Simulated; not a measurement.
# Na2Cl2O8I10Ag10, r2SCAN: a self-consistent calculation at fixed positions

Program: an electronic-structure code (development build), plane waves with its own PAW datasets. The cell is a stack of two films. It was generated, and needn't be a real material.

## Input

Lengths are in Å, energies in eV and positions fractional. Keys for the starting density, mixing and convergence are left out.

```yaml
crystal:
  lattice:
    - [4.70804, 0.010635, -0.000944]
    - [-0.016495, -7.329125, -0.006477]
    - [-0.00513, 0.022705, 25.695118]
  atoms:
    - { symbol: Na, position: [0.905089, 0.164059, 0.063162] }
    - { symbol: Na, position: [0.639003, 0.680487, 0.124074] }
    - { symbol: Cl, position: [0.470493, 0.17601, 0.15726] }
    - { symbol: Cl, position: [0.070683, 0.665675, 0.029855] }
    - { symbol: O, position: [0.602161, 0.33983, 0.132316] }
    - { symbol: O, position: [0.953292, 0.507381, 0.054375] }
    - { symbol: O, position: [0.592289, 0.009365, 0.126377] }
    - { symbol: O, position: [0.959763, 0.85287, 0.056335] }
    - { symbol: O, position: [0.406095, 0.18351, 0.030424] }
    - { symbol: O, position: [0.41407, 0.675533, 0.03106] }
    - { symbol: O, position: [0.138853, 0.184985, 0.154491] }
    - { symbol: O, position: [0.155754, 0.676995, 0.14863] }
    - { symbol: I, position: [0.948014, 0.088994, 0.247022] }
    - { symbol: I, position: [0.504805, 0.097453, 0.407796] }
    - { symbol: I, position: [0.958678, 0.07698, 0.569633] }
    - { symbol: I, position: [0.479492, 0.110803, 0.725596] }
    - { symbol: I, position: [0.97378, 0.09674, 0.888019] }
    - { symbol: I, position: [0.462991, 0.599557, 0.307261] }
    - { symbol: I, position: [0.986511, 0.598799, 0.464581] }
    - { symbol: I, position: [0.464988, 0.586261, 0.62246] }
    - { symbol: I, position: [0.993107, 0.586187, 0.783025] }
    - { symbol: I, position: [0.479229, 0.593442, 0.938885] }
    - { symbol: Ag, position: [0.975369, 0.722517, 0.254001] }
    - { symbol: Ag, position: [0.473754, 0.727964, 0.406387] }
    - { symbol: Ag, position: [0.966402, 0.729683, 0.568995] }
    - { symbol: Ag, position: [0.485983, 0.727324, 0.730597] }
    - { symbol: Ag, position: [0.969423, 0.722229, 0.884195] }
    - { symbol: Ag, position: [0.485471, 0.217655, 0.305829] }
    - { symbol: Ag, position: [0.974344, 0.209543, 0.465669] }
    - { symbol: Ag, position: [0.477479, 0.220093, 0.622725] }
    - { symbol: Ag, position: [0.96801, 0.228594, 0.775677] }
    - { symbol: Ag, position: [0.479629, 0.224229, 0.937683] }
kpoints:
  mp_grid: { grid: [4, 3, 1], shift: [0.0, 0.5, 0.5] }
magnetization:
  spin_polarized: false
scf:
  occupations: { method: fermi_dirac, width: 0.013 }
  lower_state_search: "off"
hamiltonian:
  pseudopotentials: { kind: paw }
  xc: r2scan
basis:
  ecutwfc: 500
```

## Result

- Free energy: -160993.6951 eV per cell, -5031.0530 eV per atom (its zero depends on the PAW datasets)
- Energy extrapolated to zero smearing: -160993.6770 eV per cell
- Valence electrons: 440
- k-points at the start of the run: 7
- Spin: not polarised

Electrons near each atom are the smooth valence density's integral over a sphere (radii in Å: Na 1.40, Cl 1.28, O 0.95, I 1.40, Ag 1.40). The spheres may overlap, only waves up to 11 Å⁻¹ are summed, and the values aren't ionic charges.

| Atom | Electrons |
|---|---|
| Na 1 | 8.27 |
| Na 2 | 8.26 |
| Cl 3 | 8.38 |
| Cl 4 | 8.35 |
| O 5 | 5.85 |
| O 6 | 5.94 |
| O 7 | 5.74 |
| O 8 | 5.66 |
| O 9 | 5.29 |
| O 10 | 5.66 |
| O 11 | 5.73 |
| O 12 | 5.27 |
| I 13 | 15.08 |
| I 14 | 15.14 |
| I 15 | 15.17 |
| I 16 | 15.14 |
| I 17 | 15.11 |
| I 18 | 15.13 |
| I 19 | 15.11 |
| I 20 | 15.13 |
| I 21 | 15.15 |
| I 22 | 15.07 |
| Ag 23 | 17.91 |
| Ag 24 | 18.00 |
| Ag 25 | 18.05 |
| Ag 26 | 17.93 |
| Ag 27 | 17.98 |
| Ag 28 | 17.96 |
| Ag 29 | 17.95 |
| Ag 30 | 18.01 |
| Ag 31 | 18.01 |
| Ag 32 | 17.93 |

Long-wave Fourier components of the smooth valence density, as its integral over the cell times exp(-iG·r), in electrons:

| h k l | d, Å | Re | Im |
|---|---|---|---|
| 0 0 1 | 25.695 | -10.3 | 9.09 |
| 0 0 2 | 12.848 | -3.53 | 11.7 |
| 0 0 3 | 8.565 | 5.94 | 7.37 |
| 0 1 0 | 7.329 | 3.12 | -0.24 |
| 0 1 -1 | 7.051 | -9.62 | 6.61 |
| 0 1 1 | 7.045 | -3.63 | -9.65 |
| 0 0 4 | 6.424 | 0.31 | -1.09 |
| 0 1 -2 | 6.371 | -3.25 | 7.95 |
| 0 1 2 | 6.361 | -9.77 | -4.47 |
| 0 1 -3 | 5.574 | -9.31 | -5.40 |
| 0 1 3 | 5.564 | -13.3 | 2.23 |
| 0 0 5 | 5.139 | -14.4 | 3.58 |
| 0 1 -4 | 4.835 | -15.9 | -9.91 |
| 0 1 4 | 4.827 | 3.11 | 6.89 |

This state isn't known to be the ground state.
